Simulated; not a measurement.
# Nd2Pt2As2, r2SCAN: a self-consistent calculation at fixed positions

Program: an electronic-structure code (development build), plane waves with its own PAW datasets. The cell is a known structure type with other elements put in, at an estimated volume. It was generated, and needn't be a real material.

## Input

Lengths are in Å, energies in eV and positions fractional. Keys for the starting density, mixing and convergence are left out.

```yaml
crystal:
  lattice:
    - [2.170123, 3.758761, 0.0]
    - [-2.170123, 3.758761, 0.0]
    - [0.0, 0.0, 7.897268]
  atoms:
    - { symbol: Nd, position: [0.0, 0.0, 0.5] }
    - { symbol: Nd, position: [0.0, 0.0, 0.0] }
    - { symbol: Pt, position: [0.6667, 0.6666, 0.75] }
    - { symbol: Pt, position: [0.3334, 0.3333, 0.25] }
    - { symbol: As, position: [0.3333, 0.3334, 0.75] }
    - { symbol: As, position: [0.6666, 0.6667, 0.25] }
kpoints:
  mp_grid: { grid: [5, 5, 3], shift: [0.0, 0.0, 0.5] }
magnetization:
  spin_polarized: false
scf:
  occupations: { method: gaussian, width: 0.0444 }
  lower_state_search: standard
hamiltonian:
  pseudopotentials: { kind: paw }
  xc: r2scan
basis:
  ecutwfc: 500
```

## Result

- Free energy: -49495.4434 eV per cell, -8249.2406 eV per atom (its zero depends on the PAW datasets)
- Energy extrapolated to zero smearing: -49495.4266 eV per cell
- Valence electrons: 94
- k-points at the start of the run: 18
- Spin: not polarised

Electrons near each atom are the smooth valence density's integral over a sphere (radii in Å: Nd 1.40, Pt 1.40, As 1.40). The spheres may overlap, only waves up to 11 Å⁻¹ are summed, and the values aren't ionic charges.

| Atom | Electrons |
|---|---|
| Nd 1 | 11.49 |
| Nd 2 | 11.49 |
| Pt 3 | 17.17 |
| Pt 4 | 17.17 |
| As 5 | 14.37 |
| As 6 | 14.37 |

Long-wave Fourier components of the smooth valence density, as its integral over the cell times exp(-iG·r), in electrons:

| h k l | d, Å | Re | Im |
|---|---|---|---|
| 0 0 2 | 3.949 | -32.7 | 0.00 |
| 0 1 0 | 3.759 | -7.89 | 0.00 |
| 1 0 0 | 3.759 | -7.89 | 0.00 |
| 1 1 0 | 3.759 | -7.87 | 0.00 |
| 0 1 1 | 3.394 | -2.14 | -0.01 |
| 0 1 -1 | 3.394 | 2.14 | 0.01 |
| 1 0 1 | 3.394 | -2.14 | 0.01 |
| 1 0 -1 | 3.394 | 2.14 | -0.01 |
| 1 1 1 | 3.394 | 2.14 | 0.00 |
| 1 1 -1 | 3.394 | -2.14 | 0.00 |
| 0 1 2 | 2.723 | 30.7 | 0.00 |
| 0 1 -2 | 2.723 | 30.7 | 0.00 |
| 1 0 2 | 2.723 | 30.7 | 0.00 |
| 1 0 -2 | 2.723 | 30.7 | 0.00 |

This state isn't known to be the ground state.
